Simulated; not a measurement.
# Fe2Ni2, a composed functional: a self-consistent calculation at fixed positions

Program: an electronic-structure code (development build), plane waves with its own PAW datasets. The cell is strained, with displaced atoms. It was generated, and needn't be a real material.

## Input

Lengths are in Å, energies in eV and positions fractional. Keys for the starting density, mixing and convergence are left out.

```yaml
crystal:
  lattice:
    - [4.900978, 0.004817, -0.006398]
    - [0.002409, 2.491289, 0.00203]
    - [-0.004524, 0.002871, 3.497945]
  atoms:
    - { symbol: Fe, position: [0.994955, 0.9939, 0.96354] }
    - { symbol: Fe, position: [0.482956, 0.003101, 0.046935] }
    - { symbol: Ni, position: [0.271163, 0.602559, 0.496849] }
    - { symbol: Ni, position: [0.775612, 0.520025, 0.587944] }
kpoints:
  mp_grid: { grid: [4, 7, 5], shift: [0.5, 0.5, 0.0] }
magnetization:
  spin_polarized: false
scf:
  occupations: { method: fermi_dirac }
  lower_state_search: "off"
hamiltonian:
  pseudopotentials: { kind: paw }
  xc: { exchange: rpbe, correlation: lyp }
basis:
  ecutwfc: 420
```

## Result

- Free energy: -20659.2901 eV per cell, -5164.8225 eV per atom (its zero depends on the PAW datasets)
- Energy extrapolated to zero smearing: -20659.1356 eV per cell
- Valence electrons: 68
- k-points at the start of the run: 70
- Spin: not polarised

Electrons near each atom are the smooth valence density's integral over a sphere (radii in Å: Fe 1.40, Ni 1.38). The spheres may overlap, only waves up to 11 Å⁻¹ are summed, and the values aren't ionic charges.

| Atom | Electrons |
|---|---|
| Fe 1 | 16.46 |
| Fe 2 | 16.24 |
| Ni 3 | 18.28 |
| Ni 4 | 18.38 |

Long-wave Fourier components of the smooth valence density, as its integral over the cell times exp(-iG·r), in electrons:

| h k l | d, Å | Re | Im |
|---|---|---|---|
| 1 0 0 | 4.901 | 0.52 | -1.12 |
| 0 0 1 | 3.498 | -2.96 | 6.58 |
| 1 0 -1 | 2.851 | 7.78 | -5.70 |
| 1 0 1 | 2.844 | -7.39 | 8.13 |
| 0 1 0 | 2.491 | -1.73 | 9.14 |
| 2 0 0 | 2.450 | -3.48 | 9.85 |
| 1 1 0 | 2.223 | 4.78 | -2.99 |
| 1 -1 0 | 2.219 | -5.88 | -2.69 |
| 0 1 1 | 2.031 | 33.1 | -13.2 |
| 0 1 -1 | 2.028 | 34.4 | -1.45 |
| 2 0 -1 | 2.009 | 35.9 | 2.15 |
| 2 0 1 | 2.005 | 33.2 | -8.84 |
| 1 1 1 | 1.876 | 0.39 | 3.34 |
| 1 -1 -1 | 1.876 | 0.25 | -5.18 |

This state isn't known to be the ground state.
